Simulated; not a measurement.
# CoZnSi2O8Ag4, a composed functional: a self-consistent calculation at fixed positions

Program: an electronic-structure code (development build), plane waves with its own PAW datasets. The cell is a crystal's, with a point defect. It was generated, and needn't be a real material.

## Input

Lengths are in Å, energies in eV and positions fractional. Keys for the starting density, mixing and convergence are left out.

```yaml
crystal:
  lattice:
    - [6.742317, -0.026435, -0.006024]
    - [-0.020838, 5.321094, 0.006314]
    - [0.035376, 0.006068, 5.266983]
  atoms:
    - { symbol: Co, position: [0.996205, 0.188323, 0.993806] }
    - { symbol: Zn, position: [0.494779, 0.812417, 0.48714] }
    - { symbol: Si, position: [0.241978, 0.684987, 0.007679] }
    - { symbol: Si, position: [0.75034, 0.297737, 0.51631] }
    - { symbol: O, position: [0.709559, 0.586852, 0.415137] }
    - { symbol: O, position: [0.208576, 0.422209, 0.942679] }
    - { symbol: Ag, position: [0.495107, 0.210681, 0.972278] }
    - { symbol: Ag, position: [0.983122, 0.8009, 0.494252] }
    - { symbol: O, position: [0.310315, 0.71366, 0.320395] }
    - { symbol: O, position: [0.798816, 0.289643, 0.806749] }
    - { symbol: Ag, position: [0.738974, 0.704638, 0.002008] }
    - { symbol: Ag, position: [0.24469, 0.283749, 0.525197] }
    - { symbol: O, position: [0.943716, 0.207407, 0.320288] }
    - { symbol: O, position: [0.441587, 0.777908, 0.866703] }
    - { symbol: O, position: [0.580849, 0.153903, 0.444613] }
    - { symbol: O, position: [0.055429, 0.842977, 0.925403] }
kpoints:
  mp_grid: { grid: [3, 4, 4], shift: [0.0, 0.0, 0.5] }
magnetization:
  spin_polarized: false
scf:
  occupations: { method: gaussian, width: 0.0337 }
  lower_state_search: "off"
hamiltonian:
  pseudopotentials: { kind: paw }
  xc:
    exchange: { pbe: { weight: 1.0, kappa: 0.665, mu: 0.2423 } }
    correlation: pbe
basis:
  ecutwfc: 420
```

## Result

- Free energy: -44693.7738 eV per cell, -2793.3609 eV per atom (its zero depends on the PAW datasets)
- Energy extrapolated to zero smearing: -44693.7668 eV per cell
- Valence electrons: 161
- k-points at the start of the run: 24
- Spin: not polarised

Electrons near each atom are the smooth valence density's integral over a sphere (radii in Å: Co 1.39, Zn 1.40, Si 1.40, O 0.95, Ag 1.40). The spheres may overlap, only waves up to 11 Å⁻¹ are summed, and the values aren't ionic charges.

| Atom | Electrons |
|---|---|
| Co 1 | 17.87 |
| Zn 2 | 12.89 |
| Si 3 | 8.19 |
| Si 4 | 8.25 |
| O 5 | 5.84 |
| O 6 | 5.98 |
| Ag 7 | 17.99 |
| Ag 8 | 18.03 |
| O 9 | 5.93 |
| O 10 | 5.94 |
| Ag 11 | 18.06 |
| Ag 12 | 17.94 |
| O 13 | 5.80 |
| O 14 | 5.85 |
| O 15 | 6.01 |
| O 16 | 5.86 |

Long-wave Fourier components of the smooth valence density, as its integral over the cell times exp(-iG·r), in electrons:

| h k l | d, Å | Re | Im |
|---|---|---|---|
| 1 0 0 | 6.742 | 4.28 | 2.19 |
| 0 1 0 | 5.321 | 5.45 | -4.54 |
| 0 0 1 | 5.267 | 5.70 | 3.53 |
| 1 -1 0 | 4.193 | 18.9 | 1.01 |
| 1 0 1 | 4.162 | 1.91 | 12.0 |
| 1 1 0 | 4.161 | -12.0 | -0.74 |
| 1 0 -1 | 4.139 | -2.92 | 15.3 |
| 0 1 1 | 3.748 | 5.26 | -13.1 |
| 0 1 -1 | 3.739 | -7.79 | -13.4 |
| 2 0 0 | 3.371 | 16.9 | 2.49 |
| 1 -1 1 | 3.283 | 4.78 | 2.80 |
| 1 -1 -1 | 3.277 | -1.26 | 3.07 |
| 1 1 1 | 3.274 | -0.84 | -10.1 |
| 1 1 -1 | 3.256 | 6.77 | -4.01 |

This state isn't known to be the ground state.
